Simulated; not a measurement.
# Fe5MoNi, PBE: a self-consistent calculation at fixed positions

Program: an electronic-structure code (development build), plane waves with its own PAW datasets. The cell is a known structure type with other elements put in, at an estimated volume. It was generated, and needn't be a real material.

## Input

Lengths are in Å, energies in eV and positions fractional. Keys for the starting density, mixing and convergence are left out.

```yaml
crystal:
  lattice:
    - [3.690562, 0.0, 0.0]
    - [0.0, 3.690562, 0.0]
    - [0.0, 0.0, 5.908736]
  atoms:
    - { symbol: Fe, position: [0.0, 0.5, 0.3129] }
    - { symbol: Fe, position: [0.5, 0.0, 0.3129] }
    - { symbol: Fe, position: [0.0, 0.5, 0.6871] }
    - { symbol: Fe, position: [0.5, 0.0, 0.6871] }
    - { symbol: Fe, position: [0.5, 0.5, 0.0] }
    - { symbol: Mo, position: [0.0, 0.0, 0.0] }
    - { symbol: Ni, position: [0.0, 0.0, 0.5] }
kpoints:
  mp_grid: { grid: [5, 5, 3], shift: [0.5, 0.5, 0.0] }
magnetization:
  spin_polarized: false
scf:
  occupations: { method: fermi_dirac, width: 0.0839 }
  lower_state_search: "off"
hamiltonian:
  pseudopotentials: { kind: paw }
  xc: pbe
basis:
  ecutwfc: 420
```

## Result

- Free energy: -33193.4217 eV per cell, -4741.9174 eV per atom (its zero depends on the PAW datasets)
- Energy extrapolated to zero smearing: -33193.2731 eV per cell
- Valence electrons: 112
- k-points at the start of the run: 12
- Spin: not polarised

Electrons near each atom are the smooth valence density's integral over a sphere (radii in Å: Fe 1.40, Mo 1.40, Ni 1.38). The spheres may overlap, only waves up to 11 Å⁻¹ are summed, and the values aren't ionic charges.

| Atom | Electrons |
|---|---|
| Fe 1 | 16.43 |
| Fe 2 | 16.43 |
| Fe 3 | 16.43 |
| Fe 4 | 16.43 |
| Fe 5 | 16.02 |
| Mo 6 | 12.84 |
| Ni 7 | 19.38 |

Long-wave Fourier components of the smooth valence density, as its integral over the cell times exp(-iG·r), in electrons:

| h k l | d, Å | Re | Im |
|---|---|---|---|
| 0 0 1 | 5.909 | -12.6 | 0.00 |
| 0 1 0 | 3.691 | 11.4 | 0.00 |
| 1 0 0 | 3.691 | 11.4 | 0.00 |
| 0 1 1 | 3.130 | -17.5 | 0.00 |
| 0 1 -1 | 3.130 | -17.5 | 0.00 |
| 1 0 1 | 3.130 | -17.5 | 0.00 |
| 1 0 -1 | 3.130 | -17.5 | 0.00 |
| 0 0 2 | 2.954 | 0.50 | 0.00 |
| 1 1 0 | 2.610 | -12.3 | 0.00 |
| 1 -1 0 | 2.610 | -12.3 | 0.00 |
| 1 1 1 | 2.387 | 18.7 | 0.00 |
| 1 1 -1 | 2.387 | 18.7 | 0.00 |
| 1 -1 1 | 2.387 | 18.7 | 0.00 |
| 1 -1 -1 | 2.387 | 18.7 | 0.00 |

This state isn't known to be the ground state.
